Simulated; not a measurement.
# TeRbI3, r2SCAN: a self-consistent calculation at fixed positions

Program: an electronic-structure code (development build), plane waves with its own PAW datasets. The cell is a known structure type with other elements put in, at an estimated volume. It was generated, and needn't be a real material.

## Input

Lengths are in Å, energies in eV and positions fractional. Keys for the starting density, mixing and convergence are left out.

```yaml
crystal:
  lattice:
    - [6.175164, 0.0, 0.0]
    - [0.0, 6.175164, 0.0]
    - [0.0, 0.0, 6.175164]
  atoms:
    - { symbol: Te, position: [0.0, 0.0, 0.0] }
    - { symbol: Rb, position: [0.5, 0.5, 0.5] }
    - { symbol: I, position: [0.5, 0.0, 0.0] }
    - { symbol: I, position: [0.0, 0.5, 0.0] }
    - { symbol: I, position: [0.0, 0.0, 0.5] }
kpoints:
  mp_grid: { grid: [3, 3, 3], shift: [0.5, 0.5, 0.5] }
magnetization:
  spin_polarized: false
scf:
  occupations: { method: cold, width: 0.0395 }
  lower_state_search: "off"
hamiltonian:
  pseudopotentials: { kind: paw }
  xc: r2scan
basis:
  ecutwfc: 500
```

## Result

- Free energy: -32861.0562 eV per cell, -6572.2112 eV per atom (its zero depends on the PAW datasets)
- Energy extrapolated to zero smearing: -32861.0562 eV per cell
- Valence electrons: 76
- k-points at the start of the run: 4
- Spin: not polarised

Electrons near each atom are the smooth valence density's integral over a sphere (radii in Å: Te 1.40, Rb 1.40, I 1.40). The spheres may overlap, only waves up to 11 Å⁻¹ are summed, and the values aren't ionic charges.

| Atom | Electrons |
|---|---|
| Te 1 | 13.91 |
| Rb 2 | 7.40 |
| I 3 | 15.04 |
| I 4 | 15.04 |
| I 5 | 15.04 |

Long-wave Fourier components of the smooth valence density, as its integral over the cell times exp(-iG·r), in electrons:

| h k l | d, Å | Re | Im |
|---|---|---|---|
| 0 0 1 | 6.175 | 21.5 | 0.00 |
| 0 1 0 | 6.175 | 21.5 | 0.00 |
| 1 0 0 | 6.175 | 21.5 | 0.00 |
| 0 1 1 | 4.367 | 4.77 | 0.00 |
| 0 1 -1 | 4.367 | 4.77 | 0.00 |
| 1 0 1 | 4.367 | 4.77 | 0.00 |
| 1 0 -1 | 4.367 | 4.77 | 0.00 |
| 1 1 0 | 4.367 | 4.77 | 0.00 |
| 1 -1 0 | 4.367 | 4.77 | 0.00 |
| 1 1 1 | 3.565 | -29.0 | 0.00 |
| 1 1 -1 | 3.565 | -29.0 | 0.00 |
| 1 -1 1 | 3.565 | -29.0 | 0.00 |
| 1 -1 -1 | 3.565 | -29.0 | 0.00 |
| 0 0 2 | 3.088 | 44.9 | 0.00 |

This state isn't known to be the ground state.
